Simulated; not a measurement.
# N2OAlF3H2, r2SCAN: a self-consistent calculation at fixed positions

Program: an electronic-structure code (development build), plane waves with its own PAW datasets. The system is an isolated atom, molecule or cluster in a periodic box.

## Input

Lengths are in Å, energies in eV and positions fractional. Keys for the starting density, mixing and convergence are left out.

```yaml
crystal:
  lattice:
    - [12.841283, 0.0, 0.0]
    - [0.0, 14.771779, 0.0]
    - [0.0, 0.0, 14.154781]
  atoms:
    - { symbol: "N", position: [0.531141167, 0.574432197, 0.458537026] }
    - { symbol: O, position: [0.489004454, 0.555725348, 0.535554338] }
    - { symbol: Al, position: [0.494278122, 0.419161775, 0.542412337] }
    - { symbol: "N", position: [0.463793965, 0.597435926, 0.384747879] }
    - { symbol: F, position: [0.589319828, 0.639286847, 0.474096379] }
    - { symbol: F, position: [0.410680172, 0.357009166, 0.468221166] }
    - { symbol: F, position: [0.579675524, 0.365070703, 0.627429033] }
    - { symbol: H, position: [0.41656345, 0.54779733, 0.372570967] }
    - { symbol: H, position: [0.42629087, 0.642990834, 0.415538836] }
kpoints:
  mp_grid: { grid: [1, 1, 1], shift: [0.0, 0.0, 0.0] }
magnetization:
  spin_polarized: false
scf:
  occupations: { method: cold, width: 0.149 }
  lower_state_search: "off"
hamiltonian:
  pseudopotentials: { kind: paw }
  xc: r2scan
total_charge: -1
basis:
  ecutwfc: 500
```

## Result

- Free energy: -4337.1773 eV per cell, -481.9086 eV per atom (its zero depends on the PAW datasets)
- Energy extrapolated to zero smearing: -4337.1610 eV per cell
- Valence electrons: 43
- k-points at the start of the run: 1
- Spin: not polarised

Electrons near each atom are the smooth valence density's integral over a sphere (radii in Å: N 1.02, O 0.95, Al 1.40, F 0.96, H 0.66). The spheres may overlap, only waves up to 11 Å⁻¹ are summed, and the values aren't ionic charges.

| Atom | Electrons |
|---|---|
| N 1 | 6.71 |
| O 2 | 6.11 |
| Al 3 | 2.82 |
| N 4 | 5.73 |
| F 5 | 7.09 |
| F 6 | 6.73 |
| F 7 | 6.71 |
| H 8 | 1.06 |
| H 9 | 1.15 |

Long-wave Fourier components of the smooth valence density, as its integral over the cell times exp(-iG·r), in electrons:

| h k l | d, Å | Re | Im |
|---|---|---|---|
| 0 1 0 | 14.772 | -31.8 | 1.23 |
| 0 0 1 | 14.155 | -37.4 | -1.05 |
| 1 0 0 | 12.841 | -38.2 | 1.83 |
| 0 1 1 | 10.220 | 34.2 | -0.86 |
| 0 1 -1 | 10.220 | 21.3 | -3.02 |
| 1 1 0 | 9.691 | 26.1 | -2.87 |
| 1 -1 0 | 9.691 | 31.1 | 0.70 |
| 1 0 1 | 9.511 | 29.9 | -0.16 |
| 1 0 -1 | 9.511 | 36.7 | -2.33 |
| 1 1 1 | 7.997 | -25.1 | 4.33 |
| 1 1 -1 | 7.997 | -18.2 | 1.78 |
| 1 -1 1 | 7.997 | -20.2 | -4.94 |
| 1 -1 -1 | 7.997 | -36.4 | 1.91 |
| 0 2 0 | 7.386 | 6.68 | -4.58 |

This state isn't known to be the ground state.
